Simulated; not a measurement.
# Ba2F2Fe2Bi2, r2SCAN +U: a self-consistent calculation at fixed positions

Program: an electronic-structure code (development build), plane waves with its own PAW datasets. The cell is a known structure type with other elements put in, at an estimated volume. It was generated, and needn't be a real material.

## Input

Lengths are in Å, energies in eV and positions fractional. Keys for the starting density, mixing and convergence are left out.

```yaml
crystal:
  lattice:
    - [4.41349516, 0.0, 0.0]
    - [0.0, 4.41349516, 0.0]
    - [0.0, 0.0, 9.72414774]
  atoms:
    - { symbol: Ba, position: [0.75, 0.75, 0.35079] }
    - { symbol: Ba, position: [0.25, 0.25, 0.64921] }
    - { symbol: F, position: [0.25, 0.75, 0.5] }
    - { symbol: F, position: [0.75, 0.25, 0.5] }
    - { symbol: Fe, position: [0.25, 0.75, 0.0] }
    - { symbol: Fe, position: [0.75, 0.25, 0.0] }
    - { symbol: Bi, position: [0.25, 0.25, 0.16604] }
    - { symbol: Bi, position: [0.75, 0.75, 0.83396] }
kpoints:
  mp_grid: { grid: [4, 4, 2], shift: [0.5, 0.5, 0.5] }
magnetization:
  spin_polarized: true
scf:
  occupations: { method: fermi_dirac }
hamiltonian:
  pseudopotentials: { kind: paw }
  xc: r2scan
  hubbard:
    projectors: all-electron-ortho-atomic
    sites: [{ species: Fe, l: d, u_eff: 1.76 }]
basis:
  ecutwfc: 500
```

## Result

- Free energy: -47348.4211 eV per cell, -5918.5526 eV per atom (its zero depends on the PAW datasets)
- Energy extrapolated to zero smearing: -47348.3860 eV per cell
- Valence electrons: 96
- k-points at the start of the run: 16 (the crystal's symmetry wasn't imposed)
- Spin: collinear
- Total spin moment of the cell: about 0.0 μB

Electrons near each atom are the smooth valence density's integral over a sphere (radii in Å: Ba 1.40, F 0.96, Fe 1.40, Bi 1.40). The spheres may overlap, only waves up to 11 Å⁻¹ are summed, and the values aren't ionic charges. The spin moments are the program's own, from other spheres that don't overlap.

| Atom | Electrons | Spin moment, μB |
|---|---|---|
| Ba 1 | 7.36 | 0.00 |
| Ba 2 | 7.36 | 0.00 |
| F 3 | 6.74 | 0.00 |
| F 4 | 6.74 | 0.00 |
| Fe 5 | 15.24 | -3.18 |
| Fe 6 | 15.24 | 3.18 |
| Bi 7 | 13.10 | 0.00 |
| Bi 8 | 13.10 | 0.00 |

Long-wave Fourier components of the smooth valence density, as its integral over the cell times exp(-iG·r), in electrons:

| h k l | d, Å | Re | Im |
|---|---|---|---|
| 0 0 1 | 9.724 | 20.8 | 0.00 |
| 0 0 2 | 4.862 | 25.4 | 0.00 |
| 0 1 0 | 4.413 | -0.03 | 0.00 |
| 1 0 0 | 4.413 | -0.03 | 0.00 |
| 0 1 1 | 4.019 | -9.48 | 0.00 |
| 0 1 -1 | 4.019 | 9.38 | 0.00 |
| 1 0 1 | 4.019 | -9.48 | 0.00 |
| 1 0 -1 | 4.019 | 9.38 | 0.00 |
| 0 1 2 | 3.268 | -22.6 | 0.00 |
| 0 1 -2 | 3.268 | 22.5 | 0.00 |
| 1 0 2 | 3.268 | -22.6 | 0.00 |
| 1 0 -2 | 3.268 | 22.5 | 0.00 |
| 0 0 3 | 3.241 | 2.36 | 0.00 |
| 1 1 0 | 3.121 | 10.7 | 0.00 |

A later search on this cell and these settings reached a state 2.7 meV per atom lower, so the state above isn't the ground state.
